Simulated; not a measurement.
# Ti2O6Th, r2SCAN +U: a self-consistent calculation at fixed positions

Program: an electronic-structure code (development build), plane waves with its own PAW datasets. The cell matches entry 2310475 of the Crystallography Open Database, at 1.023 times its volume per atom.

## Input

Lengths are in Å, energies in eV and positions fractional. Keys for the starting density, mixing and convergence are left out.

```yaml
crystal:
  lattice:
    - [0.0, 3.852586, 0.0]
    - [4.947711, -1.926293, 0.0]
    - [-1.528421, 1.926293, -6.209403]
  atoms:
    - { symbol: Ti, position: [0.822, 0.2495, 0.6055] }
    - { symbol: Ti, position: [0.178, 0.7505, 0.3945] }
    - { symbol: O, position: [0.298, 0.185, 0.589] }
    - { symbol: O, position: [0.702, 0.815, 0.411] }
    - { symbol: Th, position: [0.0, 0.0, 0.0] }
    - { symbol: O, position: [0.974, 0.634, 0.686] }
    - { symbol: O, position: [0.026, 0.366, 0.314] }
    - { symbol: O, position: [0.66, 0.203, 0.883] }
    - { symbol: O, position: [0.34, 0.797, 0.117] }
kpoints:
  mp_grid: { grid: [5, 4, 3], shift: [0.5, 0.0, 0.5] }
magnetization:
  spin_polarized: false
scf:
  occupations: { method: fermi_dirac }
  lower_state_search: "off"
hamiltonian:
  pseudopotentials: { kind: paw }
  xc: r2scan
  hubbard:
    projectors: all-electron-ortho-atomic
    sites: [{ species: Ti, l: d, u_eff: 2.4 }]
basis:
  ecutwfc: 500
```

## Result

- Free energy: -21677.4247 eV per cell, -2408.6027 eV per atom (its zero depends on the PAW datasets)
- Energy extrapolated to zero smearing: -21677.4247 eV per cell
- Valence electrons: 72
- k-points at the start of the run: 31
- Spin: not polarised

Electrons near each atom are the smooth valence density's integral over a sphere (radii in Å: Ti 1.40, O 0.95, Th 1.40). The spheres may overlap, only waves up to 11 Å⁻¹ are summed, and the values aren't ionic charges.

| Atom | Electrons |
|---|---|
| Ti 1 | 11.94 |
| Ti 2 | 11.94 |
| O 3 | 5.78 |
| O 4 | 5.78 |
| Th 5 | 8.52 |
| O 6 | 5.80 |
| O 7 | 5.80 |
| O 8 | 5.80 |
| O 9 | 5.80 |

Eigenvalues of the Hubbard occupation matrices (for one spin):

- Ti 1 3d: 0.15 0.16 0.17 0.28 0.30
- Ti 2 3d: 0.15 0.16 0.17 0.28 0.30

Long-wave Fourier components of the smooth valence density, as its integral over the cell times exp(-iG·r), in electrons:

| h k l | d, Å | Re | Im |
|---|---|---|---|
| 0 0 1 | 6.209 | -13.0 | 0.00 |
| 0 1 0 | 4.804 | 7.47 | 0.00 |
| 0 1 -1 | 4.334 | -7.57 | 0.00 |
| 1 0 0 | 3.521 | 13.4 | 0.00 |
| 1 -1 1 | 3.521 | 13.4 | 0.00 |
| 0 1 1 | 3.424 | 20.1 | 0.00 |
| 1 0 1 | 3.358 | -16.3 | 0.00 |
| 1 -1 0 | 3.358 | -16.3 | 0.00 |
| 0 0 2 | 3.105 | 6.10 | 0.00 |
| 0 1 -2 | 2.949 | 17.3 | 0.00 |
| 1 0 -1 | 2.834 | 3.46 | 0.00 |
| 1 -1 2 | 2.834 | 3.46 | 0.00 |
| 1 0 2 | 2.594 | -4.99 | 0.00 |
| 1 -1 -1 | 2.594 | -4.99 | 0.00 |

This state isn't known to be the ground state.
